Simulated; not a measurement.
# S4Cl3Nb2, a composed functional: a self-consistent calculation at fixed positions

Program: an electronic-structure code (development build), plane waves with its own PAW datasets. The cell is a crystal's, with a point defect. It was generated, and needn't be a real material.

## Input

Lengths are in Å, energies in eV and positions fractional. Keys for the starting density, mixing and convergence are left out.

```yaml
crystal:
  lattice:
    - [-0.774933, 0.005562, 6.316859]
    - [-0.361237, -5.630782, 3.156663]
    - [5.947804, -0.026966, 3.14443]
  atoms:
    - { symbol: S, position: [0.825437, 0.008757, 0.361053] }
    - { symbol: S, position: [0.118681, 0.997534, 0.662482] }
    - { symbol: Cl, position: [0.41964, 0.550546, 0.257285] }
    - { symbol: Cl, position: [0.00318, 0.574833, 0.738546] }
    - { symbol: Cl, position: [0.544419, 0.449489, 0.771335] }
    - { symbol: Nb, position: [0.105471, 0.715768, 8.3e-05] }
    - { symbol: Nb, position: [0.878883, 0.228048, 0.006152] }
    - { symbol: S, position: [0.630026, 4.7e-05, 0.122481] }
    - { symbol: S, position: [0.386795, 0.968492, 0.858938] }
kpoints:
  mp_grid: { grid: [4, 3, 3], shift: [0.5, 0.0, 0.5] }
magnetization:
  spin_polarized: false
scf:
  occupations: { method: fermi_dirac }
  lower_state_search: "off"
hamiltonian:
  pseudopotentials: { kind: paw }
  xc: { exchange: r2scan, correlation: pbe }
basis:
  ecutwfc: 500
```

## Result

- Free energy: -16006.6391 eV per cell, -1778.5155 eV per atom (its zero depends on the PAW datasets)
- Energy extrapolated to zero smearing: -16006.5819 eV per cell
- Valence electrons: 71
- k-points at the start of the run: 18
- Spin: not polarised

Electrons near each atom are the smooth valence density's integral over a sphere (radii in Å: S 1.32, Cl 1.28, Nb 1.40). The spheres may overlap, only waves up to 11 Å⁻¹ are summed, and the values aren't ionic charges.

| Atom | Electrons |
|---|---|
| S 1 | 5.17 |
| S 2 | 5.19 |
| Cl 3 | 6.20 |
| Cl 4 | 6.23 |
| Cl 5 | 6.27 |
| Nb 6 | 11.03 |
| Nb 7 | 11.05 |
| S 8 | 5.27 |
| S 9 | 5.11 |

Long-wave Fourier components of the smooth valence density, as its integral over the cell times exp(-iG·r), in electrons:

| h k l | d, Å | Re | Im |
|---|---|---|---|
| 0 0 1 | 6.286 | 22.5 | 6.45 |
| 0 1 0 | 5.633 | 2.06 | 3.27 |
| 1 0 0 | 5.270 | 9.13 | 0.73 |
| 1 1 0 | 5.248 | 18.4 | 7.38 |
| 1 1 1 | 4.863 | 14.1 | -2.30 |
| 1 0 1 | 4.850 | 12.8 | 6.08 |
| 0 1 1 | 4.215 | -0.01 | -3.88 |
| 0 1 -1 | 4.176 | 0.45 | 4.09 |
| 1 0 -1 | 3.533 | 1.35 | -3.84 |
| 1 1 -1 | 3.515 | -0.84 | 4.74 |
| 1 -1 0 | 3.182 | -7.83 | 1.44 |
| 1 1 2 | 3.180 | 3.67 | 1.38 |
| 1 2 0 | 3.168 | -14.7 | -8.29 |
| 1 0 2 | 3.168 | 13.0 | -0.44 |

This state isn't known to be the ground state.
